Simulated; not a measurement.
# Os2O4, r2SCAN: a self-consistent calculation at fixed positions

Program: an electronic-structure code (development build), plane waves with its own PAW datasets. The cell is a known structure type with other elements put in, at an estimated volume. It was generated, and needn't be a real material.

## Input

Lengths are in Å, energies in eV and positions fractional. Keys for the starting density, mixing and convergence are left out.

```yaml
crystal:
  lattice:
    - [4.6170426, 0.0, 0.0]
    - [0.0, 4.6170426, 0.0]
    - [0.0, 0.0, 3.0350207]
  symmetry: { detect: false, time_reversal: true }
  atoms:
    - { symbol: Os, position: [0.0, 0.0, 0.0], spin: 4.0 }
    - { symbol: Os, position: [0.5, 0.5, 0.5], spin: 4.0 }
    - { symbol: O, position: [0.304, 0.304, 0.0] }
    - { symbol: O, position: [0.696, 0.696, 0.0] }
    - { symbol: O, position: [0.804, 0.196, 0.5] }
    - { symbol: O, position: [0.196, 0.804, 0.5] }
kpoints:
  mp_grid: { grid: [4, 4, 6], shift: [0.5, 0.5, 0.5] }
magnetization:
  spin_polarized: true
scf:
  occupations: { method: fermi_dirac, width: 0.0135 }
hamiltonian:
  pseudopotentials: { kind: paw }
  xc: r2scan
basis:
  ecutwfc: 500
```

## Result

- Free energy: -25065.2333 eV per cell, -4177.5389 eV per atom (its zero depends on the PAW datasets)
- Energy extrapolated to zero smearing: -25065.2324 eV per cell
- Valence electrons: 56
- k-points at the start of the run: 48
- Spin: collinear
- Total spin moment of the cell: about 0.0 μB

Electrons near each atom are the smooth valence density's integral over a sphere (radii in Å: Os 1.40, O 0.95). The spheres may overlap, only waves up to 11 Å⁻¹ are summed, and the values aren't ionic charges. The spin moments are the program's own, from other spheres that don't overlap.

| Atom | Electrons | Spin moment, μB |
|---|---|---|
| Os 1 | 15.44 | 0.59 |
| Os 2 | 15.44 | -0.59 |
| O 3 | 5.83 | -0.05 |
| O 4 | 5.83 | -0.05 |
| O 5 | 5.83 | 0.05 |
| O 6 | 5.83 | 0.05 |

Long-wave Fourier components of the smooth valence density, as its integral over the cell times exp(-iG·r), in electrons:

| h k l | d, Å | Re | Im |
|---|---|---|---|
| 1 1 0 | 3.265 | 21.3 | 0.00 |
| 1 -1 0 | 3.265 | 21.3 | 0.00 |
| 0 1 1 | 2.536 | 9.66 | 0.00 |
| 0 1 -1 | 2.536 | 9.66 | 0.00 |
| 1 0 1 | 2.536 | 9.66 | 0.00 |
| 1 0 -1 | 2.536 | 9.66 | 0.00 |
| 0 2 0 | 2.308 | 2.00 | 0.00 |
| 2 0 0 | 2.308 | 2.00 | 0.00 |
| 1 1 1 | 2.223 | -12.2 | 0.00 |
| 1 1 -1 | 2.223 | -12.2 | 0.00 |
| 1 -1 1 | 2.223 | 12.2 | 0.00 |
| 1 -1 -1 | 2.223 | 12.2 | 0.00 |
| 1 2 0 | 2.065 | 7.49 | 0.00 |
| 1 -2 0 | 2.065 | -7.49 | 0.00 |

This state isn't known to be the ground state.
